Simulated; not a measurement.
# SiGd, PBE: a self-consistent calculation at fixed positions

Program: an electronic-structure code (development build), plane waves with its own PAW datasets. The cell is a known structure type with other elements put in, at an estimated volume. It was generated, and needn't be a real material.

## Input

Lengths are in Å, energies in eV and positions fractional. Keys for the starting density, mixing and convergence are left out.

```yaml
crystal:
  lattice:
    - [0.0, 2.350221, 2.350221]
    - [2.350221, 0.0, 2.350221]
    - [2.350221, 2.350221, 0.0]
  atoms:
    - { symbol: Si, position: [0.5, 0.5, 0.5] }
    - { symbol: Gd, position: [0.0, 0.0, 0.0] }
kpoints:
  mp_grid: { grid: [7, 7, 7], shift: [0.0, 0.0, 0.0] }
magnetization:
  spin_polarized: false
scf:
  occupations: { method: fermi_dirac, width: 0.0847 }
  lower_state_search: "off"
hamiltonian:
  pseudopotentials: { kind: paw }
  xc: pbe
basis:
  ecutwfc: 420
```

## Result

- Free energy: -9956.6919 eV per cell, -4978.3459 eV per atom (its zero depends on the PAW datasets)
- Energy extrapolated to zero smearing: -9956.5223 eV per cell
- Valence electrons: 22
- k-points at the start of the run: 20
- Spin: not polarised

Electrons near each atom are the smooth valence density's integral over a sphere (radii in Å: Si 1.40, Gd 1.40). The spheres may overlap, only waves up to 11 Å⁻¹ are summed, and the values aren't ionic charges.

| Atom | Electrons |
|---|---|
| Si 1 | 4.76 |
| Gd 2 | 17.18 |

Long-wave Fourier components of the smooth valence density, as its integral over the cell times exp(-iG·r), in electrons:

| h k l | d, Å | Re | Im |
|---|---|---|---|
| 0 0 1 | 2.714 | 8.75 | 0.00 |
| 0 1 0 | 2.714 | 8.75 | 0.00 |
| 1 0 0 | 2.714 | 8.75 | 0.00 |
| 1 1 1 | 2.714 | 8.75 | 0.00 |
| 0 1 1 | 2.350 | 8.49 | 0.00 |
| 1 0 1 | 2.350 | 8.49 | 0.00 |
| 1 1 0 | 2.350 | 8.49 | 0.00 |
| 0 1 -1 | 1.662 | 4.36 | 0.00 |
| 1 0 -1 | 1.662 | 4.36 | 0.00 |
| 1 1 2 | 1.662 | 4.36 | 0.00 |
| 1 2 1 | 1.662 | 4.36 | 0.00 |
| 1 -1 0 | 1.662 | 4.36 | 0.00 |
| 2 1 1 | 1.662 | 4.36 | 0.00 |
| 0 1 2 | 1.417 | 3.21 | 0.00 |

This state isn't known to be the ground state.
